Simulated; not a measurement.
# P6Se21V3Cs3, PBE: a self-consistent calculation at fixed positions

Program: an electronic-structure code (development build), plane waves with its own PAW datasets. The cell is a slab in vacuum. It was generated, and needn't be a real material.

## Input

Lengths are in Å, energies in eV and positions fractional. Keys for the starting density, mixing and convergence are left out.

```yaml
crystal:
  lattice:
    - [6.636391, 0.0, 0.0]
    - [0.676659, 6.926043, 0.0]
    - [0.0, 0.0, 35.43402393]
  atoms:
    - { symbol: P, position: [0.577138, 0.661952, 0.37359709] }
    - { symbol: P, position: [0.451968, 0.747298, 0.56459935] }
    - { symbol: P, position: [0.351561, 0.884727, 0.74831601] }
    - { symbol: P, position: [0.034821, 0.445339, 0.26600125] }
    - { symbol: P, position: [0.914145, 0.527725, 0.45614132] }
    - { symbol: P, position: [0.814559, 0.671524, 0.63977361] }
    - { symbol: Se, position: [0.575647, 0.816166, 0.32302058] }
    - { symbol: Se, position: [0.455934, 0.912417, 0.5151997] }
    - { symbol: Se, position: [0.348931, 0.02937, 0.69216394] }
    - { symbol: Se, position: [0.271039, 0.232905, 0.27098205] }
    - { symbol: Se, position: [0.170118, 0.362771, 0.45179071] }
    - { symbol: Se, position: [0.076682, 0.398113, 0.6383251] }
    - { symbol: Se, position: [0.431008, 0.417222, 0.36090888] }
    - { symbol: Se, position: [0.317633, 0.506199, 0.54710245] }
    - { symbol: Se, position: [0.245486, 0.600831, 0.73287503] }
    - { symbol: Se, position: [0.092862, 0.693865, 0.28818115] }
    - { symbol: Se, position: [0.993558, 0.823997, 0.47161941] }
    - { symbol: Se, position: [0.86157, 0.920415, 0.66708701] }
    - { symbol: Se, position: [0.544913, 0.721864, 0.23988244] }
    - { symbol: Se, position: [0.442146, 0.843779, 0.42002548] }
    - { symbol: Se, position: [0.325531, 0.915596, 0.61004322] }
    - { symbol: Se, position: [0.774536, 0.303516, 0.28339608] }
    - { symbol: Se, position: [0.673051, 0.408263, 0.47043749] }
    - { symbol: Se, position: [0.569876, 0.485729, 0.65794458] }
    - { symbol: Se, position: [0.901061, 0.598991, 0.38950291] }
    - { symbol: Se, position: [0.792472, 0.696455, 0.57545857] }
    - { symbol: Se, position: [0.693896, 0.770713, 0.76011756] }
    - { symbol: V, position: [0.463991, 0.53084, 0.29381745] }
    - { symbol: V, position: [0.345852, 0.655484, 0.4816409] }
    - { symbol: V, position: [0.225419, 0.730116, 0.66112507] }
    - { symbol: Cs, position: [0.01052, 0.080747, 0.36712982] }
    - { symbol: Cs, position: [0.882748, 0.15977, 0.55593442] }
    - { symbol: Cs, position: [0.791009, 0.263327, 0.74813716] }
kpoints:
  mp_grid: { grid: [3, 3, 1], shift: [0.0, 0.5, 0.0] }
magnetization:
  spin_polarized: false
scf:
  occupations: { method: fermi_dirac }
  lower_state_search: "off"
hamiltonian:
  pseudopotentials: { kind: paw }
  xc: pbe
efield:
  axis: 3
  dipole_correction: true
basis:
  ecutwfc: 420
```

## Result

- Free energy: -145141.2937 eV per cell, -4398.2210 eV per atom (its zero depends on the PAW datasets)
- Energy extrapolated to zero smearing: -145140.9561 eV per cell
- Valence electrons: 432
- k-points at the start of the run: 5
- Spin: not polarised

Electrons near each atom are the smooth valence density's integral over a sphere (radii in Å: P 1.39, Se 1.40, V 1.40, Cs 1.40). The spheres may overlap, only waves up to 11 Å⁻¹ are summed, and the values aren't ionic charges.

| Atom | Electrons |
|---|---|
| P 1 | 5.45 |
| P 2 | 5.53 |
| P 3 | 4.63 |
| P 4 | 5.49 |
| P 5 | 5.81 |
| P 6 | 5.08 |
| Se 7 | 15.25 |
| Se 8 | 15.31 |
| Se 9 | 15.07 |
| Se 10 | 15.19 |
| Se 11 | 15.38 |
| Se 12 | 14.88 |
| Se 13 | 15.25 |
| Se 14 | 15.25 |
| Se 15 | 15.01 |
| Se 16 | 15.30 |
| Se 17 | 15.06 |
| Se 18 | 15.20 |
| Se 19 | 14.80 |
| Se 20 | 15.09 |
| Se 21 | 15.29 |
| Se 22 | 15.13 |
| Se 23 | 15.40 |
| Se 24 | 14.99 |
| Se 25 | 15.14 |
| Se 26 | 15.14 |
| Se 27 | 14.89 |
| V 28 | 12.24 |
| V 29 | 12.19 |
| V 30 | 12.05 |
| Cs 31 | 6.69 |
| Cs 32 | 6.70 |
| Cs 33 | 6.68 |

Long-wave Fourier components of the smooth valence density, as its integral over the cell times exp(-iG·r), in electrons:

| h k l | d, Å | Re | Im |
|---|---|---|---|
| 0 0 1 | 35.434 | -243 | -4.77 |
| 0 0 2 | 17.717 | -47.1 | -1.82 |
| 0 0 3 | 11.811 | 79.0 | 9.53 |
| 0 0 4 | 8.858 | 47.0 | 8.45 |
| 0 0 5 | 7.087 | -61.0 | -47.4 |
| 0 1 0 | 6.926 | -59.3 | 88.5 |
| 0 1 1 | 6.797 | 13.7 | -16.6 |
| 0 1 -1 | 6.797 | 57.2 | -83.9 |
| 1 0 0 | 6.605 | -44.9 | -28.2 |
| 1 0 1 | 6.493 | 24.1 | 37.6 |
| 1 0 -1 | 6.493 | 10.9 | 8.42 |
| 0 1 2 | 6.451 | 13.3 | -26.4 |
| 0 1 -2 | 6.451 | -9.06 | 23.1 |
| 1 0 2 | 6.189 | -0.29 | -14.2 |

This state isn't known to be the ground state.
